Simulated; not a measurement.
# BaP2Zn2, HSE06: a self-consistent calculation at fixed positions

Program: an electronic-structure code (development build), plane waves with its own PAW datasets. The cell matches entry 7221353 of the Crystallography Open Database, at 1.036 times its volume per atom.

## Input

Lengths are in Å, energies in eV and positions fractional. Keys for the starting density, mixing and convergence are left out.

```yaml
crystal:
  lattice:
    - [0.0, 4.066821, 0.0]
    - [4.066821, 0.0, 0.0]
    - [2.033411, 2.033411, -6.692698]
  atoms:
    - { symbol: Ba, position: [0.0, 0.0, 0.0] }
    - { symbol: P, position: [0.3607, 0.3607, 0.2786] }
    - { symbol: P, position: [0.6393, 0.6393, 0.7214] }
    - { symbol: Zn, position: [0.75, 0.25, 0.5] }
    - { symbol: Zn, position: [0.25, 0.75, 0.5] }
kpoints:
  mp_grid: { grid: [3, 3, 2], shift: [0, 0, 0] }
magnetization:
  spin_polarized: false
scf:
  occupations: { method: fermi_dirac }
hamiltonian:
  pseudopotentials: { kind: paw }
  xc: hse06
basis:
  ecutwfc: 420
```

## Result

The hybrid ran on the mesh above. Its free energy and density were then corrected to a 5×5×3 mesh, by adding the change that a PBE run showed between the two meshes.

- Free energy: -14108.3356 eV per cell, -2821.6671 eV per atom (its zero depends on the PAW datasets)
- Valence electrons: 44
- k-points at the start of the run: 8
- Spin: not polarised

Electrons near each atom are the smooth valence density's integral over a sphere (radii in Å: Ba 1.40, P 1.39, Zn 1.40). The spheres may overlap, only waves up to 11 Å⁻¹ are summed, and the values aren't ionic charges.

| Atom | Electrons |
|---|---|
| Ba 1 | 7.30 |
| P 2 | 4.56 |
| P 3 | 4.56 |
| Zn 4 | 11.28 |
| Zn 5 | 11.28 |

Long-wave Fourier components of the smooth valence density, as its integral over the cell times exp(-iG·r), in electrons:

| h k l | d, Å | Re | Im |
|---|---|---|---|
| 0 0 1 | 6.693 | -15.8 | 0.00 |
| 0 1 0 | 3.891 | 1.28 | 0.00 |
| 0 1 1 | 3.891 | 1.28 | 0.00 |
| 1 0 0 | 3.891 | 1.28 | 0.00 |
| 1 0 1 | 3.891 | 1.28 | 0.00 |
| 0 0 2 | 3.346 | 17.6 | 0.00 |
| 0 1 -1 | 3.006 | 6.58 | 0.00 |
| 1 0 -1 | 3.006 | 6.58 | 0.00 |
| 0 1 2 | 3.006 | 6.58 | 0.00 |
| 1 0 2 | 3.006 | 6.58 | 0.00 |
| 1 1 1 | 2.876 | -10.0 | 0.00 |
| 1 -1 0 | 2.876 | -10.0 | 0.00 |
| 1 1 0 | 2.642 | 17.9 | 0.00 |
| 1 1 2 | 2.642 | 17.9 | 0.00 |

This state isn't known to be the ground state.
